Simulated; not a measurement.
# SiSe2, r2SCAN: a self-consistent calculation at fixed positions

Program: an electronic-structure code (development build), plane waves with its own PAW datasets. The cell is a known structure type with other elements put in, at an estimated volume, with no exact symmetry. It was generated, and needn't be a real material.

## Input

Lengths are in Å, energies in eV and positions fractional. Keys for the starting density, mixing and convergence are left out.

```yaml
crystal:
  lattice:
    - [4.0437634, -0.03610504, -0.03170098]
    - [-2.05314939, 3.51361872, -0.01243875]
    - [-0.0496989, -0.05121167, 6.25777602]
  atoms:
    - { symbol: Si, position: [0.024268, 0.066343, 0.002679] }
    - { symbol: Se, position: [0.391336, 0.692281, 0.247373] }
    - { symbol: Se, position: [0.698117, 0.301745, 0.709669] }
kpoints:
  mp_grid: { grid: [5, 5, 3], shift: [0.5, 0.5, 0.0] }
magnetization:
  spin_polarized: false
scf:
  occupations: { method: fermi_dirac, width: 0.1006 }
  lower_state_search: "off"
hamiltonian:
  pseudopotentials: { kind: paw }
  xc: r2scan
basis:
  ecutwfc: 500
```

## Result

- Free energy: -11594.2490 eV per cell, -3864.7497 eV per atom (its zero depends on the PAW datasets)
- Energy extrapolated to zero smearing: -11594.2203 eV per cell
- Valence electrons: 36
- k-points at the start of the run: 38
- Spin: not polarised

Electrons near each atom are the smooth valence density's integral over a sphere (radii in Å: Si 1.40, Se 1.40). The spheres may overlap, only waves up to 11 Å⁻¹ are summed, and the values aren't ionic charges.

| Atom | Electrons |
|---|---|
| Si 1 | 2.67 |
| Se 2 | 14.74 |
| Se 3 | 14.67 |

Long-wave Fourier components of the smooth valence density, as the integral over the cell of the density times exp(-iG·r), in electrons:

| h k l | d, Å | Re | Im |
|---|---|---|---|
| 0 0 1 | 6.257 | -0.56 | -0.45 |
| 1 -1 0 | 3.527 | -11.9 | 4.43 |
| 0 1 0 | 3.495 | -6.76 | -0.66 |
| 1 0 0 | 3.473 | -11.6 | 3.52 |
| 0 0 2 | 3.128 | -19.8 | -5.79 |
| 1 -1 -1 | 3.080 | -13.9 | 7.17 |
| 0 1 -1 | 3.073 | -18.7 | 1.87 |
| 1 -1 1 | 3.065 | 19.9 | -2.96 |
| 1 0 -1 | 3.065 | 18.7 | -7.97 |
| 0 1 1 | 3.030 | 21.8 | 2.86 |
| 1 0 1 | 3.008 | -15.2 | 2.23 |
| 0 1 -2 | 2.350 | 9.73 | -2.54 |
| 1 0 -2 | 2.350 | 5.86 | -3.41 |
| 1 -1 -2 | 2.347 | 11.6 | -7.21 |

This state isn't known to be the ground state.
